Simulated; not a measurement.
# NaSn2As2, revPBE: a self-consistent calculation at fixed positions

Program: an electronic-structure code (development build), plane waves with its own PAW datasets. The cell matches entry 1008731 of the Crystallography Open Database, at 1.024 times its volume per atom.

## Input

Lengths are in Å, energies in eV and positions fractional. Keys for the starting density, mixing and convergence are left out.

```yaml
crystal:
  lattice:
    - [4.037394, 0.0, 0.0]
    - [-2.018697, 3.496488, 0.0]
    - [-2.018697, 1.165493, 9.265707]
  atoms:
    - { symbol: Na, position: [0.0, 0.0, 0.0] }
    - { symbol: Sn, position: [0.2103, 0.7897, 0.6309] }
    - { symbol: Sn, position: [0.7897, 0.2103, 0.3691] }
    - { symbol: As, position: [0.4074, 0.5926, 0.2222] }
    - { symbol: As, position: [0.5926, 0.4074, 0.7778] }
kpoints:
  mp_grid: { grid: [5, 5, 2], shift: [0.5, 0.5, 0.5] }
magnetization:
  spin_polarized: false
scf:
  occupations: { method: fermi_dirac }
  lower_state_search: "off"
hamiltonian:
  pseudopotentials: { kind: paw }
  xc: revpbe
basis:
  ecutwfc: 420
```

## Result

- Free energy: -23270.9169 eV per cell, -4654.1834 eV per atom (its zero depends on the PAW datasets)
- Energy extrapolated to zero smearing: -23270.8924 eV per cell
- Valence electrons: 67
- k-points at the start of the run: 15
- Spin: not polarised

Electrons near each atom are the smooth valence density's integral over a sphere (radii in Å: Na 1.40, Sn 1.40, As 1.40). The spheres may overlap, only waves up to 11 Å⁻¹ are summed, and the values aren't ionic charges.

| Atom | Electrons |
|---|---|
| Na 1 | 8.22 |
| Sn 2 | 12.20 |
| Sn 3 | 12.20 |
| As 4 | 14.06 |
| As 5 | 14.06 |

Long-wave Fourier components of the smooth valence density, as its integral over the cell times exp(-iG·r), in electrons:

| h k l | d, Å | Re | Im |
|---|---|---|---|
| 0 0 1 | 9.266 | -4.22 | 0.00 |
| 0 0 2 | 4.633 | -17.4 | 0.00 |
| 0 1 0 | 3.469 | -6.92 | 0.00 |
| 1 0 0 | 3.469 | -6.92 | 0.00 |
| 1 -1 -1 | 3.469 | -6.92 | 0.00 |
| 0 1 1 | 3.391 | -0.19 | 0.00 |
| 1 0 -1 | 3.391 | -0.19 | 0.00 |
| 1 -1 0 | 3.391 | -0.17 | 0.00 |
| 0 1 -1 | 3.123 | 1.61 | 0.00 |
| 1 0 1 | 3.123 | 1.61 | 0.00 |
| 1 -1 -2 | 3.123 | 1.63 | 0.00 |
| 0 0 3 | 3.089 | 9.37 | 0.00 |
| 0 1 2 | 2.960 | 41.3 | 0.00 |
| 1 0 -2 | 2.960 | 41.3 | 0.00 |

This state isn't known to be the ground state.
